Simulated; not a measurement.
# Sb4V2O10, PBEsol: a self-consistent calculation at fixed positions

Program: an electronic-structure code (development build), plane waves with its own PAW datasets. The cell is strained, with displaced atoms. It was generated, and needn't be a real material.

## Input

Lengths are in Å, energies in eV and positions fractional. Keys for the starting density, mixing and convergence are left out.

```yaml
crystal:
  lattice:
    - [9.02480151, 2.4004455, 0.02929569]
    - [9.04203526, -2.465135, 0.02209301]
    - [0.48018791, -0.01000817, -5.43358354]
  atoms:
    - { symbol: Sb, position: [0.88694985, 0.43549526, 0.85566247] }
    - { symbol: Sb, position: [0.55950111, 0.11792072, 0.63504681] }
    - { symbol: Sb, position: [0.12307821, 0.55348985, 0.15119456] }
    - { symbol: Sb, position: [0.44395958, 0.87934091, 0.34606527] }
    - { symbol: V, position: [0.35499147, 0.6406645, 0.75591848] }
    - { symbol: V, position: [0.64286632, 0.36090913, 0.26053937] }
    - { symbol: O, position: [0.04363927, 0.95857439, 0.73918466] }
    - { symbol: O, position: [0.96173174, 0.0459385, 0.24764173] }
    - { symbol: O, position: [0.57186822, 0.57108891, 0.97676867] }
    - { symbol: O, position: [0.41938944, 0.43013035, 0.53317803] }
    - { symbol: O, position: [0.43438161, 0.42378227, 0.02369663] }
    - { symbol: O, position: [0.57680042, 0.56455208, 0.48270873] }
    - { symbol: O, position: [0.6207035, 0.79304181, 0.65315161] }
    - { symbol: O, position: [0.19839146, 0.39029332, 0.84800656] }
    - { symbol: O, position: [0.37101371, 0.21330309, 0.35878784] }
    - { symbol: O, position: [0.78819753, 0.62337406, 0.14839995] }
kpoints:
  mp_grid: { grid: [4, 4, 4], shift: [0.0, 0.0, 0.0] }
magnetization:
  spin_polarized: false
scf:
  occupations: { method: fermi_dirac }
  lower_state_search: "off"
hamiltonian:
  pseudopotentials: { kind: paw }
  xc: pbesol
basis:
  ecutwfc: 420
```

## Result

- Free energy: -37012.4031 eV per cell, -2313.2752 eV per atom (its zero depends on the PAW datasets)
- Energy extrapolated to zero smearing: -37012.3280 eV per cell
- Valence electrons: 146
- k-points at the start of the run: 36
- Spin: not polarised

Electrons near each atom are the smooth valence density's integral over a sphere (radii in Å: Sb 1.40, V 1.40, O 0.95). The spheres may overlap, only waves up to 11 Å⁻¹ are summed, and the values aren't ionic charges.

| Atom | Electrons |
|---|---|
| Sb 1 | 13.33 |
| Sb 2 | 13.48 |
| Sb 3 | 13.37 |
| Sb 4 | 13.32 |
| V 5 | 14.05 |
| V 6 | 13.96 |
| O 7 | 5.79 |
| O 8 | 5.77 |
| O 9 | 5.72 |
| O 10 | 5.75 |
| O 11 | 5.72 |
| O 12 | 5.72 |
| O 13 | 5.70 |
| O 14 | 5.70 |
| O 15 | 5.78 |
| O 16 | 5.75 |

Long-wave Fourier components of the smooth valence density, as its integral over the cell times exp(-iG·r), in electrons:

| h k l | d, Å | Re | Im |
|---|---|---|---|
| 1 1 0 | 9.001 | 5.95 | -0.20 |
| 0 0 1 | 5.435 | -1.11 | -0.30 |
| 1 1 1 | 4.838 | -0.80 | -1.07 |
| 0 1 0 | 4.705 | -32.1 | -0.68 |
| 1 0 0 | 4.689 | -30.7 | -0.54 |
| 2 2 0 | 4.500 | 8.17 | -0.71 |
| 1 1 -1 | 4.486 | 0.76 | -2.20 |
| 1 2 0 | 3.792 | 12.8 | -0.94 |
| 2 1 0 | 3.767 | 14.2 | -0.31 |
| 2 2 1 | 3.621 | -1.53 | 1.84 |
| 0 1 1 | 3.602 | -28.3 | 0.78 |
| 1 0 1 | 3.585 | 28.4 | 0.10 |
| 1 0 -1 | 3.517 | 22.3 | -0.96 |
| 0 1 -1 | 3.514 | -22.6 | 1.55 |

This state isn't known to be the ground state.
